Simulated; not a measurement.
# I6C2H2, a composed functional: a self-consistent calculation at fixed positions

Program: an electronic-structure code (development build), plane waves with its own PAW datasets. The cell matches entry 5900001 of the Crystallography Open Database, at 1.032 times its volume per atom.

## Input

Lengths are in Å, energies in eV and positions fractional. Keys for the starting density, mixing and convergence are left out.

```yaml
crystal:
  lattice:
    - [3.450833, 5.977015, 0.0]
    - [-3.450833, 5.977015, 0.0]
    - [0.0, 0.0, 7.609012]
  atoms:
    - { symbol: I, position: [0.356, 0.688, 0.0] }
    - { symbol: I, position: [0.312, 0.044, 0.5] }
    - { symbol: I, position: [0.956, 0.356, 0.0] }
    - { symbol: I, position: [0.644, 0.312, 0.5] }
    - { symbol: I, position: [0.688, 0.956, 0.0] }
    - { symbol: I, position: [0.044, 0.644, 0.5] }
    - { symbol: C, position: [0.66667, 0.66666, 0.096] }
    - { symbol: C, position: [0.33334, 0.33333, 0.596] }
    - { symbol: H, position: [0.66667, 0.66666, 0.239] }
    - { symbol: H, position: [0.33334, 0.33333, 0.739] }
kpoints:
  mp_grid: { grid: [2, 2, 1], shift: [0, 0, 0] }
magnetization:
  spin_polarized: false
scf:
  occupations: { method: fermi_dirac }
hamiltonian:
  pseudopotentials: { kind: paw }
  xc:
    exchange: pbe
    correlation: pbe
    exx: { coeff: 0.419, omega: 0.194 }
basis:
  ecutwfc: 420
```

## Result

The hybrid ran on the mesh above. Its free energy and density were then corrected to a 3×3×3 mesh, by adding the change that a PBE run showed between the two meshes.

- Free energy: -45654.7939 eV per cell, -4565.4794 eV per atom (its zero depends on the PAW datasets)
- Valence electrons: 112
- k-points at the start of the run: 2
- Spin: not polarised

Electrons near each atom are the smooth valence density's integral over a sphere (radii in Å: I 1.40, C 1.06, H 0.66). The spheres may overlap, only waves up to 11 Å⁻¹ are summed, and the values aren't ionic charges.

| Atom | Electrons |
|---|---|
| I 1 | 15.08 |
| I 2 | 15.08 |
| I 3 | 15.08 |
| I 4 | 15.08 |
| I 5 | 15.08 |
| I 6 | 15.08 |
| C 7 | 3.82 |
| C 8 | 3.82 |
| H 9 | 0.87 |
| H 10 | 0.87 |

Long-wave Fourier components of the smooth valence density, as its integral over the cell times exp(-iG·r), in electrons:

| h k l | d, Å | Re | Im |
|---|---|---|---|
| 0 1 0 | 5.977 | -5.28 | 0.00 |
| 1 1 0 | 5.977 | -5.28 | 0.00 |
| 1 0 0 | 5.977 | -5.28 | 0.00 |
| 0 1 1 | 4.700 | 4.24 | 15.5 |
| 0 1 -1 | 4.700 | -4.24 | 15.5 |
| 1 1 1 | 4.700 | -4.24 | -15.5 |
| 1 1 -1 | 4.700 | 4.24 | -15.5 |
| 1 0 1 | 4.700 | 4.24 | 15.5 |
| 1 0 -1 | 4.700 | -4.24 | 15.5 |
| 0 0 2 | 3.804 | 72.0 | -5.66 |
| 1 2 0 | 3.451 | -25.4 | 0.00 |
| 1 -1 0 | 3.451 | -25.4 | 0.00 |
| 2 1 0 | 3.451 | -25.4 | 0.00 |
| 0 1 2 | 3.209 | -0.98 | 2.20 |

This state isn't known to be the ground state.
